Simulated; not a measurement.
# Cu3O7SmK2, PBE: a self-consistent calculation at fixed positions

Program: an electronic-structure code (development build), plane waves with its own PAW datasets. The cell is a known structure type with other elements put in, at an estimated volume. It was generated, and needn't be a real material.

## Input

Lengths are in Å, energies in eV and positions fractional. Keys for the starting density, mixing and convergence are left out.

```yaml
crystal:
  lattice:
    - [3.898887, 0.0, 0.0]
    - [0.0, 3.955598, 0.0]
    - [0.0, 0.0, 11.882998]
  atoms:
    - { symbol: Cu, position: [0.0, 0.0, 0.0] }
    - { symbol: O, position: [0.0, 0.5, 0.0] }
    - { symbol: Sm, position: [0.5, 0.5, 0.5] }
    - { symbol: O, position: [0.5, 0.0, 0.361] }
    - { symbol: O, position: [0.5, 0.0, 0.639] }
    - { symbol: O, position: [0.0, 0.5, 0.357] }
    - { symbol: O, position: [0.0, 0.5, 0.643] }
    - { symbol: Cu, position: [0.0, 0.0, 0.35] }
    - { symbol: Cu, position: [0.0, 0.0, 0.65] }
    - { symbol: O, position: [0.0, 0.0, 0.166] }
    - { symbol: O, position: [0.0, 0.0, 0.834] }
    - { symbol: K, position: [0.5, 0.5, 0.1824] }
    - { symbol: K, position: [0.5, 0.5, 0.8176] }
kpoints:
  mp_grid: { grid: [5, 5, 2], shift: [0.5, 0.0, 0.0] }
magnetization:
  spin_polarized: false
scf:
  occupations: { method: fermi_dirac }
  lower_state_search: "off"
hamiltonian:
  pseudopotentials: { kind: paw }
  xc: pbe
basis:
  ecutwfc: 420
```

## Result

- Free energy: -35160.2210 eV per cell, -2704.6324 eV per atom (its zero depends on the PAW datasets)
- Energy extrapolated to zero smearing: -35159.7266 eV per cell
- Valence electrons: 133
- k-points at the start of the run: 18
- Spin: not polarised

Electrons near each atom are the smooth valence density's integral over a sphere (radii in Å: Cu 1.40, O 0.95, Sm 1.40, K 1.40). The spheres may overlap, only waves up to 11 Å⁻¹ are summed, and the values aren't ionic charges.

| Atom | Electrons |
|---|---|
| Cu 1 | 18.73 |
| O 2 | 5.46 |
| Sm 3 | 13.54 |
| O 4 | 5.59 |
| O 5 | 5.59 |
| O 6 | 5.57 |
| O 7 | 5.57 |
| Cu 8 | 18.96 |
| Cu 9 | 18.96 |
| O 10 | 5.45 |
| O 11 | 5.45 |
| K 12 | 7.88 |
| K 13 | 7.88 |

Long-wave Fourier components of the smooth valence density, as its integral over the cell times exp(-iG·r), in electrons:

| h k l | d, Å | Re | Im |
|---|---|---|---|
| 0 0 1 | 11.883 | -14.4 | 0.00 |
| 0 0 2 | 5.941 | 5.30 | 0.00 |
| 0 0 3 | 3.961 | 36.4 | 0.00 |
| 0 1 0 | 3.956 | 29.6 | 0.00 |
| 1 0 0 | 3.899 | 39.8 | 0.00 |
| 0 1 1 | 3.753 | 2.43 | 0.00 |
| 0 1 -1 | 3.753 | 2.43 | 0.00 |
| 1 0 1 | 3.705 | 12.8 | 0.00 |
| 1 0 -1 | 3.705 | 12.8 | 0.00 |
| 0 1 2 | 3.293 | -5.29 | 0.00 |
| 0 1 -2 | 3.293 | -5.29 | 0.00 |
| 1 0 2 | 3.260 | 3.23 | 0.00 |
| 1 0 -2 | 3.260 | 3.23 | 0.00 |
| 0 0 4 | 2.971 | -18.2 | 0.00 |

This state isn't known to be the ground state.
